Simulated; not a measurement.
# Ge6Mn6Sc, PBE: a self-consistent calculation at fixed positions

Program: an electronic-structure code (development build), plane waves with its own PAW datasets. The cell is strained, with displaced atoms. It was generated, and needn't be a real material.

## Input

Lengths are in Å, energies in eV and positions fractional. Keys for the starting density, mixing and convergence are left out.

```yaml
crystal:
  lattice:
    - [5.034108, 0.088757, -0.043476]
    - [-2.440188, 4.334481, 0.053496]
    - [-0.068032, 0.057382, 7.844388]
  atoms:
    - { symbol: Ge, position: [0.955, 0.965316, 0.160758] }
    - { symbol: Ge, position: [0.996915, 0.04229, 0.795411] }
    - { symbol: Mn, position: [0.472099, 0.944055, 0.25162] }
    - { symbol: Mn, position: [0.509611, 0.487153, 0.275421] }
    - { symbol: Mn, position: [0.03343, 0.496083, 0.237114] }
    - { symbol: Mn, position: [0.009345, 0.497694, 0.747368] }
    - { symbol: Mn, position: [0.491401, 0.538666, 0.756732] }
    - { symbol: Mn, position: [0.500878, 0.989169, 0.758551] }
    - { symbol: Sc, position: [0.984017, 0.961032, 0.494487] }
    - { symbol: Ge, position: [0.314219, 0.676277, 0.010814] }
    - { symbol: Ge, position: [0.647928, 0.3092, 0.009686] }
    - { symbol: Ge, position: [0.330231, 0.662681, 0.515015] }
    - { symbol: Ge, position: [0.674787, 0.30442, 0.529423] }
kpoints:
  mp_grid: { grid: [4, 4, 3], shift: [0.5, 0.5, 0.0] }
magnetization:
  spin_polarized: false
scf:
  occupations: { method: fermi_dirac }
  lower_state_search: "off"
hamiltonian:
  pseudopotentials: { kind: paw }
  xc: pbe
basis:
  ecutwfc: 420
```

## Result

- Free energy: -51298.3033 eV per cell, -3946.0233 eV per atom (its zero depends on the PAW datasets)
- Energy extrapolated to zero smearing: -51297.9945 eV per cell
- Valence electrons: 185
- k-points at the start of the run: 24
- Spin: not polarised

Electrons near each atom are the smooth valence density's integral over a sphere (radii in Å: Ge 1.40, Mn 1.40, Sc 1.40). The spheres may overlap, only waves up to 11 Å⁻¹ are summed, and the values aren't ionic charges.

| Atom | Electrons |
|---|---|
| Ge 1 | 13.15 |
| Ge 2 | 13.40 |
| Mn 3 | 15.26 |
| Mn 4 | 15.04 |
| Mn 5 | 15.20 |
| Mn 6 | 15.36 |
| Mn 7 | 15.33 |
| Mn 8 | 15.42 |
| Sc 9 | 9.83 |
| Ge 10 | 13.61 |
| Ge 11 | 13.28 |
| Ge 12 | 13.68 |
| Ge 13 | 13.52 |

Long-wave Fourier components of the smooth valence density, as its integral over the cell times exp(-iG·r), in electrons:

| h k l | d, Å | Re | Im |
|---|---|---|---|
| 0 0 1 | 7.843 | 0.79 | 3.29 |
| 1 0 0 | 4.430 | -16.5 | -2.34 |
| 0 1 0 | 4.377 | -14.2 | 6.73 |
| 1 -1 0 | 4.297 | -21.4 | 12.2 |
| 0 0 2 | 3.921 | -34.5 | -8.38 |
| 1 0 -1 | 3.871 | 3.26 | -1.34 |
| 0 1 1 | 3.846 | 8.14 | 0.28 |
| 1 0 1 | 3.844 | 0.85 | -0.16 |
| 1 -1 -1 | 3.804 | 2.37 | 1.70 |
| 0 1 -1 | 3.797 | -2.37 | -1.73 |
| 1 -1 1 | 3.733 | -5.26 | -0.81 |
| 1 0 -2 | 2.948 | -6.62 | 8.90 |
| 0 1 2 | 2.943 | 0.29 | -4.23 |
| 1 -1 -2 | 2.929 | -5.24 | -16.3 |

This state isn't known to be the ground state.
